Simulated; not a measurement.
# Cd12Ho, r2SCAN: a self-consistent calculation at fixed positions

Program: an electronic-structure code (development build), plane waves with its own PAW datasets. The cell is a known structure type with other elements put in, then strained and with its atoms displaced. It was generated, and needn't be a real material.

## Input

Lengths are in Å, energies in eV and positions fractional. Keys for the starting density, mixing and convergence are left out.

```yaml
crystal:
  lattice:
    - [-0.051349, 0.052754, 6.094814]
    - [5.271132, -5.368933, 2.955502]
    - [5.149732, 5.196183, -3.046167]
  atoms:
    - { symbol: Cd, position: [0.487495, 0.786804, 0.767757] }
    - { symbol: Cd, position: [0.272183, 0.221339, 0.780625] }
    - { symbol: Cd, position: [0.532683, 0.214994, 0.217628] }
    - { symbol: Cd, position: [0.753288, 0.763375, 0.237703] }
    - { symbol: Ho, position: [0.984486, 0.000375, 0.005464] }
    - { symbol: Cd, position: [0.506627, 0.011596, 0.488287] }
    - { symbol: Cd, position: [0.500363, 0.50867, 0.998433] }
    - { symbol: Cd, position: [0.956573, 0.011505, 0.509895] }
    - { symbol: Cd, position: [0.023954, 0.512263, 0.044133] }
    - { symbol: Cd, position: [0.047778, 0.336147, 0.382777] }
    - { symbol: Cd, position: [0.388538, 0.628924, 0.356722] }
    - { symbol: Cd, position: [0.992732, 0.648552, 0.656919] }
    - { symbol: Cd, position: [0.620879, 0.359513, 0.628021] }
kpoints:
  mp_grid: { grid: [4, 3, 3], shift: [0.5, 0.0, 0.5] }
magnetization:
  spin_polarized: false
scf:
  occupations: { method: gaussian, width: 0.1406 }
  lower_state_search: standard
hamiltonian:
  pseudopotentials: { kind: paw }
  xc: r2scan
basis:
  ecutwfc: 500
```

## Result

- Free energy: -110545.9387 eV per cell, -8503.5337 eV per atom (its zero depends on the PAW datasets)
- Energy extrapolated to zero smearing: -110545.8053 eV per cell
- Valence electrons: 261
- k-points at the start of the run: 18
- Spin: not polarised

Electrons near each atom are the smooth valence density's integral over a sphere (radii in Å: Cd 1.40, Ho 1.40). The spheres may overlap, only waves up to 11 Å⁻¹ are summed, and the values aren't ionic charges.

| Atom | Electrons |
|---|---|
| Cd 1 | 18.63 |
| Cd 2 | 18.65 |
| Cd 3 | 18.69 |
| Cd 4 | 18.70 |
| Ho 5 | 18.73 |
| Cd 6 | 18.74 |
| Cd 7 | 18.69 |
| Cd 8 | 18.76 |
| Cd 9 | 18.70 |
| Cd 10 | 18.65 |
| Cd 11 | 18.67 |
| Cd 12 | 18.62 |
| Cd 13 | 18.65 |

Long-wave Fourier components of the smooth valence density, as its integral over the cell times exp(-iG·r), in electrons:

| h k l | d, Å | Re | Im |
|---|---|---|---|
| 0 1 0 | 7.558 | -13.0 | -1.99 |
| 0 0 1 | 7.315 | -19.1 | -3.93 |
| 1 0 0 | 5.324 | -11.6 | 3.33 |
| 0 1 -1 | 5.306 | -20.4 | 1.59 |
| 1 0 -1 | 5.298 | -9.99 | -3.67 |
| 1 1 -1 | 5.246 | -8.78 | -1.30 |
| 1 1 0 | 5.222 | -9.15 | 13.4 |
| 0 1 1 | 5.208 | -22.6 | 10.4 |
| 1 -1 0 | 3.809 | 21.0 | 7.20 |
| 1 -1 -1 | 3.782 | 5.44 | -6.48 |
| 0 2 0 | 3.779 | 3.65 | -12.5 |
| 1 2 -1 | 3.725 | 13.5 | -2.44 |
| 1 0 1 | 3.719 | 20.2 | -6.40 |
| 1 2 0 | 3.699 | 13.4 | 0.54 |

This state isn't known to be the ground state.
